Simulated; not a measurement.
# Se2Lu2B, r2SCAN: a self-consistent calculation at fixed positions

Program: an electronic-structure code (development build), plane waves with its own PAW datasets. The cell is a crystal's, with a point defect. It was generated, and needn't be a real material.

## Input

Lengths are in Å, energies in eV and positions fractional. Keys for the starting density, mixing and convergence are left out.

```yaml
crystal:
  lattice:
    - [-2.925793, 0.013247, 2.973065]
    - [2.847848, 0.091823, 2.895119]
    - [0.078576, 5.927908, 0.105071]
  atoms:
    - { symbol: Se, position: [0.992818, 0.989129, 0.488213] }
    - { symbol: Se, position: [0.541477, 0.501204, 0.993501] }
    - { symbol: Lu, position: [0.013103, 0.975662, 0.960203] }
    - { symbol: Lu, position: [0.485239, 0.497343, 0.478418] }
    - { symbol: B, position: [0.553712, 0.073245, 0.743896] }
kpoints:
  mp_grid: { grid: [4, 5, 3], shift: [0.0, 0.5, 0.0] }
magnetization:
  spin_polarized: false
scf:
  occupations: { method: fermi_dirac }
hamiltonian:
  pseudopotentials: { kind: paw }
  xc: r2scan
basis:
  ecutwfc: 500
```

## Result

- Free energy: -40602.8682 eV per cell, -8120.5736 eV per atom (its zero depends on the PAW datasets)
- Energy extrapolated to zero smearing: -40602.8179 eV per cell
- Valence electrons: 85
- k-points at the start of the run: 31
- Spin: not polarised

Electrons near each atom are the smooth valence density's integral over a sphere (radii in Å: Se 1.40, Lu 1.40, B 1.15). The spheres may overlap, only waves up to 11 Å⁻¹ are summed, and the values aren't ionic charges.

| Atom | Electrons |
|---|---|
| Se 1 | 15.21 |
| Se 2 | 15.21 |
| Lu 3 | 23.00 |
| Lu 4 | 22.95 |
| B 5 | 2.82 |

Long-wave Fourier components of the smooth valence density, as its integral over the cell times exp(-iG·r), in electrons:

| h k l | d, Å | Re | Im |
|---|---|---|---|
| 0 0 1 | 5.923 | -0.56 | 4.55 |
| 1 0 0 | 4.171 | -1.62 | 1.11 |
| 0 1 0 | 4.058 | 1.73 | 2.74 |
| 1 0 1 | 3.420 | 12.4 | 6.87 |
| 0 1 1 | 3.419 | 12.5 | 9.65 |
| 1 0 -1 | 3.401 | 13.4 | -1.32 |
| 0 1 -1 | 3.280 | 12.0 | -4.69 |
| 0 0 2 | 2.962 | 51.4 | 15.1 |
| 1 1 0 | 2.932 | 53.9 | 2.48 |
| 1 -1 0 | 2.885 | 52.6 | -5.76 |
| 1 1 1 | 2.666 | -1.30 | -3.83 |
| 1 -1 -1 | 2.623 | -2.34 | -7.19 |
| 1 1 -1 | 2.591 | 0.19 | -5.05 |
| 1 -1 1 | 2.566 | 0.34 | -6.46 |

This state isn't known to be the ground state.
